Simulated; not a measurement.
# Ho2Ni2Sb2, a composed functional: a self-consistent calculation at fixed positions

Program: an electronic-structure code (development build), plane waves with its own PAW datasets. The cell is a slab in vacuum. It was generated, and needn't be a real material.

## Input

Lengths are in Å, energies in eV and positions fractional. Keys for the starting density, mixing and convergence are left out.

```yaml
crystal:
  lattice:
    - [6.222869, 0.0, 0.0]
    - [-0.014443, -4.535716, 0.0]
    - [0.0, 0.0, 13.157032]
  atoms:
    - { symbol: Ho, position: [0.731581, 0.252526, 0.083776] }
    - { symbol: Ho, position: [0.249333, 0.759844, 0.259226] }
    - { symbol: Ni, position: [0.495816, 0.748149, 0.0913] }
    - { symbol: Ni, position: [0.986056, 0.29748, 0.254688] }
    - { symbol: Sb, position: [0.255139, 0.240349, 0.087568] }
    - { symbol: Sb, position: [0.750138, 0.753694, 0.26239] }
kpoints:
  mp_grid: { grid: [3, 4, 1], shift: [0.5, 0.5, 0.0] }
magnetization:
  spin_polarized: false
scf:
  occupations: { method: fermi_dirac }
  lower_state_search: standard
hamiltonian:
  pseudopotentials: { kind: paw }
  xc: { exchange: r2scan, correlation: pbesol }
basis:
  ecutwfc: 500
```

## Result

- Free energy: -47395.3997 eV per cell, -7899.2333 eV per atom (its zero depends on the PAW datasets)
- Energy extrapolated to zero smearing: -47394.9732 eV per cell
- Valence electrons: 108
- k-points at the start of the run: 6
- Spin: not polarised

Electrons near each atom are the smooth valence density's integral over a sphere (radii in Å: Ho 1.40, Ni 1.38, Sb 1.40). The spheres may overlap, only waves up to 11 Å⁻¹ are summed, and the values aren't ionic charges.

| Atom | Electrons |
|---|---|
| Ho 1 | 18.93 |
| Ho 2 | 18.92 |
| Ni 3 | 17.61 |
| Ni 4 | 17.57 |
| Sb 5 | 13.20 |
| Sb 6 | 13.20 |

Long-wave Fourier components of the smooth valence density, as its integral over the cell times exp(-iG·r), in electrons:

| h k l | d, Å | Re | Im |
|---|---|---|---|
| 0 0 1 | 13.157 | 42.1 | -80.0 |
| 0 0 2 | 6.579 | -26.4 | -38.4 |
| 1 0 0 | 6.223 | -2.53 | 0.90 |
| 1 0 1 | 5.625 | -18.1 | -2.39 |
| 1 0 -1 | 5.625 | -15.0 | 10.2 |
| 0 1 0 | 4.536 | -3.11 | 0.70 |
| 1 0 2 | 4.521 | -19.7 | 23.8 |
| 1 0 -2 | 4.521 | -27.1 | -10.9 |
| 0 0 3 | 4.386 | 3.23 | -0.41 |
| 0 1 1 | 4.288 | 7.28 | -8.81 |
| 0 1 -1 | 4.288 | -6.72 | -15.2 |
| 0 1 2 | 3.734 | -8.30 | -17.9 |
| 0 1 -2 | 3.734 | 14.9 | -17.2 |
| 1 -1 0 | 3.671 | -15.4 | 24.9 |

This state isn't known to be the ground state.
